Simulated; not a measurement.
# TiS2Li, r2SCAN: a self-consistent calculation at fixed positions

Program: an electronic-structure code (development build), plane waves with its own PAW datasets. The cell is strained, with displaced atoms. It was generated, and needn't be a real material.

## Input

Lengths are in Å, energies in eV and positions fractional. Keys for the starting density, mixing and convergence are left out.

```yaml
crystal:
  lattice:
    - [1.792768, 3.032472, -0.02518]
    - [-1.75651, 3.011538, 0.004369]
    - [-0.052861, -0.021495, 6.266294]
  atoms:
    - { symbol: Ti, position: [0.974663, 0.012884, 0.979284] }
    - { symbol: S, position: [0.326789, 0.377744, 0.252347] }
    - { symbol: S, position: [0.5978, 0.611069, 0.744342] }
    - { symbol: Li, position: [0.932101, 0.979013, 0.501997] }
kpoints:
  mp_grid: { grid: [6, 6, 3], shift: [0.5, 0.5, 0.0] }
magnetization:
  spin_polarized: true
  magnetic_field: 16.34
scf:
  occupations: { method: cold, width: 0.225 }
hamiltonian:
  pseudopotentials: { kind: paw }
  xc: r2scan
basis:
  ecutwfc: 500
```

## Result

- Free energy: -4527.0343 eV per cell, -1131.7586 eV per atom (its zero depends on the PAW datasets)
- Energy extrapolated to zero smearing: -4527.0339 eV per cell
- Valence electrons: 27
- k-points at the start of the run: 54
- Spin: collinear
- Total spin moment of the cell: about 1.0 μB

Electrons near each atom are the smooth valence density's integral over a sphere (radii in Å: Ti 1.40, S 1.32, Li 1.40). The spheres may overlap, only waves up to 11 Å⁻¹ are summed, and the values aren't ionic charges. The spin moments are the program's own, from other spheres that don't overlap.

| Atom | Electrons | Spin moment, μB |
|---|---|---|
| Ti 1 | 10.76 | 0.76 |
| S 2 | 5.36 | -0.04 |
| S 3 | 5.49 | -0.02 |
| Li 4 | 2.88 | 0.00 |

Long-wave Fourier components of the smooth valence density, as the integral over the cell of the density times exp(-iG·r), in electrons:

| h k l | d, Å | Re | Im |
|---|---|---|---|
| 0 0 1 | 6.266 | 7.48 | 1.33 |
| 0 0 2 | 3.133 | 3.29 | 1.77 |
| 1 0 0 | 3.076 | 5.41 | 1.10 |
| 0 1 0 | 3.045 | 5.06 | -0.49 |
| 1 1 0 | 3.022 | 8.79 | 1.52 |
| 1 0 -1 | 2.781 | 8.62 | 0.23 |
| 0 1 1 | 2.750 | 2.04 | -0.03 |
| 1 0 1 | 2.742 | 1.62 | 0.40 |
| 1 1 -1 | 2.729 | 0.95 | -2.48 |
| 0 1 -1 | 2.727 | 7.78 | -1.58 |
| 1 1 1 | 2.715 | 9.25 | 1.69 |
| 1 0 -2 | 2.215 | 8.31 | 0.45 |
| 0 1 2 | 2.195 | 8.64 | 1.21 |
| 1 1 -2 | 2.182 | 6.62 | -0.09 |

This state isn't known to be the ground state.
